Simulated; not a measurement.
# GdPd2Al3, a composed functional: a self-consistent calculation at fixed positions

Program: an electronic-structure code (development build), plane waves with its own PAW datasets. The cell is strained, with displaced atoms. It was generated, and needn't be a real material.

## Input

Lengths are in Å, energies in eV and positions fractional. Keys for the starting density, mixing and convergence are left out.

```yaml
crystal:
  lattice:
    - [5.327007, 0.041943, -0.081257]
    - [-2.627179, 4.856913, 0.013945]
    - [-0.0632, -0.023965, 4.403491]
  atoms:
    - { symbol: Gd, position: [0.0275, 0.037904, 0.960226], spin: 7.0 }
    - { symbol: Pd, position: [0.349359, 0.678411, 0.004565], spin: 1.0 }
    - { symbol: Pd, position: [0.617611, 0.346812, 0.961613], spin: 1.0 }
    - { symbol: Al, position: [0.482199, 0.017483, 0.542085] }
    - { symbol: Al, position: [0.499016, 0.484405, 0.527463] }
    - { symbol: Al, position: [0.000894, 0.456595, 0.517722] }
kpoints:
  mp_grid: { grid: [2, 2, 2], shift: [0, 0, 0] }
magnetization:
  spin_polarized: true
scf:
  occupations: { method: fermi_dirac }
hamiltonian:
  pseudopotentials: { kind: paw }
  xc:
    exchange: pbe
    correlation: pbe
    exx: [{ coeff: 0.29, omega: 0.419 }, { coeff: 0.033 }]
basis:
  ecutwfc: 420
```

## Result

The hybrid ran on the mesh above. Its free energy and density were then corrected to a 4×4×4 mesh, by adding the change that a PBE run showed between the two meshes.

- Free energy: -24904.4388 eV per cell, -4150.7398 eV per atom (its zero depends on the PAW datasets)
- Valence electrons: 63
- k-points at the start of the run: 8
- Spin: collinear
- Total spin moment of the cell: about 7.2 μB

Electrons near each atom are the smooth valence density's integral over a sphere (radii in Å: Gd 1.40, Pd 1.40, Al 1.40). The spheres may overlap, only waves up to 11 Å⁻¹ are summed, and the values aren't ionic charges. The spin moments are the program's own, from other spheres that don't overlap.

| Atom | Electrons | Spin moment, μB |
|---|---|---|
| Gd 1 | 15.61 | 7.05 |
| Pd 2 | 17.40 | -0.03 |
| Pd 3 | 17.59 | -0.03 |
| Al 4 | 2.21 | -0.01 |
| Al 5 | 2.46 | -0.01 |
| Al 6 | 2.11 | -0.01 |

Long-wave Fourier components of the smooth valence density, as its integral over the cell times exp(-iG·r), in electrons:

| h k l | d, Å | Re | Im |
|---|---|---|---|
| 0 1 0 | 4.877 | -3.16 | -2.94 |
| 1 0 0 | 4.704 | -7.77 | -4.69 |
| 1 -1 0 | 4.644 | 3.28 | -0.81 |
| 0 0 1 | 4.402 | 37.7 | 7.23 |
| 0 1 -1 | 3.285 | -4.76 | -1.93 |
| 1 0 -1 | 3.265 | -3.21 | -4.18 |
| 0 1 1 | 3.251 | 2.28 | 0.22 |
| 1 -1 -1 | 3.228 | 0.61 | -2.68 |
| 1 0 1 | 3.165 | -6.75 | -3.23 |
| 1 -1 1 | 3.162 | 6.71 | 2.00 |
| 1 1 0 | 2.794 | 30.0 | -3.33 |
| 1 -2 0 | 2.757 | 29.2 | 8.19 |
| 2 -1 0 | 2.662 | 27.3 | 4.67 |
| 0 2 0 | 2.439 | -1.65 | -2.35 |

This state isn't known to be the ground state.
